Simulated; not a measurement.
# Mn4Ge4Ho4, PBE: a self-consistent calculation at fixed positions

Program: an electronic-structure code (development build), plane waves with its own PAW datasets. The cell is strained, with displaced atoms. It was generated, and needn't be a real material.

## Input

Lengths are in Å, energies in eV and positions fractional. Keys for the starting density, mixing and convergence are left out.

```yaml
crystal:
  lattice:
    - [7.235358, -0.037834, 0.147375]
    - [-0.022093, 4.220106, 0.073877]
    - [0.170472, 0.146346, 8.315545]
  atoms:
    - { symbol: Mn, position: [0.131831, 0.279329, 0.077641] }
    - { symbol: Mn, position: [0.373951, 0.750983, 0.587153] }
    - { symbol: Mn, position: [0.652281, 0.218877, 0.432154] }
    - { symbol: Mn, position: [0.854008, 0.834218, 0.957801] }
    - { symbol: Ge, position: [0.24597, 0.273761, 0.409539] }
    - { symbol: Ge, position: [0.246477, 0.767954, 0.886164] }
    - { symbol: Ge, position: [0.761522, 0.220988, 0.112245] }
    - { symbol: Ge, position: [0.777915, 0.735589, 0.622272] }
    - { symbol: Ho, position: [0.021464, 0.218638, 0.690863] }
    - { symbol: Ho, position: [0.478548, 0.735539, 0.183258] }
    - { symbol: Ho, position: [0.533786, 0.253951, 0.819322] }
    - { symbol: Ho, position: [0.955559, 0.777698, 0.301187] }
kpoints:
  mp_grid: { grid: [3, 4, 2], shift: [0.0, 0.0, 0.0] }
magnetization:
  spin_polarized: false
scf:
  occupations: { method: fermi_dirac }
  lower_state_search: "off"
hamiltonian:
  pseudopotentials: { kind: paw }
  xc: pbe
basis:
  ecutwfc: 420
```

## Result

- Free energy: -78042.5280 eV per cell, -6503.5440 eV per atom (its zero depends on the PAW datasets)
- Energy extrapolated to zero smearing: -78040.9642 eV per cell
- Valence electrons: 200
- k-points at the start of the run: 14
- Spin: not polarised

Electrons near each atom are the smooth valence density's integral over a sphere (radii in Å: Mn 1.40, Ge 1.40, Ho 1.40). The spheres may overlap, only waves up to 11 Å⁻¹ are summed, and the values aren't ionic charges.

| Atom | Electrons |
|---|---|
| Mn 1 | 14.14 |
| Mn 2 | 14.13 |
| Mn 3 | 14.11 |
| Mn 4 | 14.43 |
| Ge 5 | 12.89 |
| Ge 6 | 12.97 |
| Ge 7 | 13.25 |
| Ge 8 | 12.98 |
| Ho 9 | 18.98 |
| Ho 10 | 18.91 |
| Ho 11 | 18.93 |
| Ho 12 | 18.98 |

Long-wave Fourier components of the smooth valence density, as the integral over the cell of the density times exp(-iG·r), in electrons:

| h k l | d, Å | Re | Im |
|---|---|---|---|
| 0 0 1 | 8.306 | 3.52 | 0.30 |
| 1 0 0 | 7.231 | 3.62 | 6.23 |
| 1 0 1 | 5.568 | 7.56 | -0.96 |
| 1 0 -1 | 5.346 | -1.18 | 3.68 |
| 0 1 0 | 4.218 | 11.3 | -1.02 |
| 0 0 2 | 4.153 | -6.66 | -7.57 |
| 0 1 1 | 3.816 | 14.2 | 4.42 |
| 0 1 -1 | 3.708 | -6.90 | -0.81 |
| 1 0 2 | 3.667 | 7.01 | -5.42 |
| 1 -1 0 | 3.662 | 7.71 | 12.6 |
| 1 1 0 | 3.625 | 8.32 | 7.19 |
| 2 0 0 | 3.615 | 6.02 | 6.34 |
| 1 0 -2 | 3.539 | -7.78 | 3.59 |
| 1 1 1 | 3.386 | 13.4 | 8.68 |

This state isn't known to be the ground state. Spin polarisation was switched off, and a magnetic state may lie much lower.
